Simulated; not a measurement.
# Ba2Br4Cl2Sb2, PBE: a self-consistent calculation at fixed positions

Program: an electronic-structure code (development build), plane waves with its own PAW datasets. The cell is a known structure type with other elements put in, at an estimated volume. It was generated, and needn't be a real material.

## Input

Lengths are in Å, energies in eV and positions fractional. Keys for the starting density, mixing and convergence are left out.

```yaml
crystal:
  lattice:
    - [6.532381, 0.0, 0.0]
    - [3.266191, -7.14385, 0.0]
    - [0.0, 0.0, -6.158241]
  atoms:
    - { symbol: Ba, position: [0.8711, 0.2578, 0.75] }
    - { symbol: Ba, position: [0.1289, 0.7422, 0.25] }
    - { symbol: Br, position: [0.2839, 0.0, 0.0] }
    - { symbol: Br, position: [0.7161, 0.0, 0.5] }
    - { symbol: Br, position: [0.7161, 0.0, 0.0] }
    - { symbol: Br, position: [0.2839, 0.0, 0.5] }
    - { symbol: Cl, position: [0.2468, 0.5064, 0.75] }
    - { symbol: Cl, position: [0.7532, 0.4936, 0.25] }
    - { symbol: Sb, position: [0.5694, 0.8612, 0.75] }
    - { symbol: Sb, position: [0.4306, 0.1388, 0.25] }
kpoints:
  mp_grid: { grid: [3, 3, 3], shift: [0.0, 0.5, 0.5] }
magnetization:
  spin_polarized: false
scf:
  occupations: { method: fermi_dirac }
  lower_state_search: "off"
hamiltonian:
  pseudopotentials: { kind: paw }
  xc: pbe
basis:
  ecutwfc: 420
```

## Result

- Free energy: -38155.6963 eV per cell, -3815.5696 eV per atom (its zero depends on the PAW datasets)
- Energy extrapolated to zero smearing: -38155.6308 eV per cell
- Valence electrons: 92
- k-points at the start of the run: 8
- Spin: not polarised

Electrons near each atom are the smooth valence density's integral over a sphere (radii in Å: Ba 1.40, Br 1.40, Cl 1.28, Sb 1.40). The spheres may overlap, only waves up to 11 Å⁻¹ are summed, and the values aren't ionic charges.

| Atom | Electrons |
|---|---|
| Ba 1 | 7.39 |
| Ba 2 | 7.39 |
| Br 3 | 6.69 |
| Br 4 | 6.69 |
| Br 5 | 6.69 |
| Br 6 | 6.69 |
| Cl 7 | 6.15 |
| Cl 8 | 6.15 |
| Sb 9 | 13.89 |
| Sb 10 | 13.89 |

Long-wave Fourier components of the smooth valence density, as its integral over the cell times exp(-iG·r), in electrons:

| h k l | d, Å | Re | Im |
|---|---|---|---|
| 0 1 0 | 7.144 | 27.5 | 0.00 |
| 1 0 0 | 5.941 | -17.5 | 0.00 |
| 1 1 0 | 5.941 | -17.5 | 0.00 |
| 0 1 1 | 4.664 | -6.52 | 0.00 |
| 0 1 -1 | 4.664 | 6.52 | 0.00 |
| 1 0 1 | 4.276 | -7.25 | 0.00 |
| 1 0 -1 | 4.276 | 7.25 | 0.00 |
| 1 1 1 | 4.276 | 7.25 | 0.00 |
| 1 1 -1 | 4.276 | -7.25 | 0.00 |
| 1 2 0 | 3.848 | -16.6 | 0.00 |
| 1 -1 0 | 3.848 | -16.6 | 0.00 |
| 0 2 0 | 3.572 | 11.2 | 0.00 |
| 2 1 0 | 3.266 | 22.8 | 0.00 |
| 1 2 1 | 3.264 | 31.4 | 0.00 |

This state isn't known to be the ground state.
